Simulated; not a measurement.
# Se4Be3Br, PBE: a self-consistent calculation at fixed positions

Program: an electronic-structure code (development build), plane waves with its own PAW datasets. The cell is a crystal's, with a point defect. It was generated, and needn't be a real material.

## Input

Lengths are in Å, energies in eV and positions fractional. Keys for the starting density, mixing and convergence are left out.

```yaml
crystal:
  lattice:
    - [-2.672694, 0.055823, 2.675053]
    - [2.543993, -5.074974, 2.434705]
    - [2.553307, 5.195935, 2.667312]
  atoms:
    - { symbol: Se, position: [0.01581, 0.244793, 0.762046] }
    - { symbol: Se, position: [0.988077, 0.736423, 0.233367] }
    - { symbol: Se, position: [0.517944, 0.277553, 0.274006] }
    - { symbol: Se, position: [0.512169, 0.744981, 0.753504] }
    - { symbol: Be, position: [0.024023, 0.969796, 0.99278] }
    - { symbol: Be, position: [0.998561, 0.505421, 0.524772] }
    - { symbol: Be, position: [0.524406, 0.000207, 0.48957] }
    - { symbol: Br, position: [0.503926, 0.498201, 0.001821] }
kpoints:
  mp_grid: { grid: [5, 3, 3], shift: [0.5, 0.5, 0.0] }
magnetization:
  spin_polarized: false
scf:
  occupations: { method: fermi_dirac }
  lower_state_search: "off"
hamiltonian:
  pseudopotentials: { kind: paw }
  xc: pbe
basis:
  ecutwfc: 420
```

## Result

- Free energy: -24934.9044 eV per cell, -3116.8631 eV per atom (its zero depends on the PAW datasets)
- Energy extrapolated to zero smearing: -24934.8524 eV per cell
- Valence electrons: 77
- k-points at the start of the run: 23
- Spin: not polarised

Electrons near each atom are the smooth valence density's integral over a sphere (radii in Å: Se 1.40, Be 1.31, Br 1.40). The spheres may overlap, only waves up to 11 Å⁻¹ are summed, and the values aren't ionic charges.

| Atom | Electrons |
|---|---|
| Se 1 | 15.04 |
| Se 2 | 15.09 |
| Se 3 | 15.03 |
| Se 4 | 15.07 |
| Be 5 | 1.43 |
| Be 6 | 1.47 |
| Be 7 | 1.45 |
| Br 8 | 6.37 |

Long-wave Fourier components of the smooth valence density, as its integral over the cell times exp(-iG·r), in electrons:

| h k l | d, Å | Re | Im |
|---|---|---|---|
| 0 0 1 | 5.994 | 4.78 | 0.29 |
| 0 1 0 | 5.809 | -7.65 | 0.35 |
| 0 1 -1 | 5.132 | -3.81 | -0.49 |
| 1 0 0 | 3.780 | -3.18 | 2.15 |
| 0 1 1 | 3.604 | -2.58 | 5.51 |
| 1 0 1 | 3.223 | 3.31 | -0.25 |
| 1 -1 0 | 3.193 | 5.76 | -0.35 |
| 1 0 -1 | 3.172 | -1.40 | -0.26 |
| 1 1 0 | 3.144 | 2.58 | -0.48 |
| 0 1 -2 | 3.131 | -6.47 | -0.39 |
| 1 -1 1 | 3.088 | -39.5 | 3.28 |
| 0 2 -1 | 3.051 | -1.61 | 0.31 |
| 1 1 -1 | 3.001 | -39.3 | 0.99 |
| 0 0 2 | 2.997 | -38.6 | 3.02 |

This state isn't known to be the ground state.
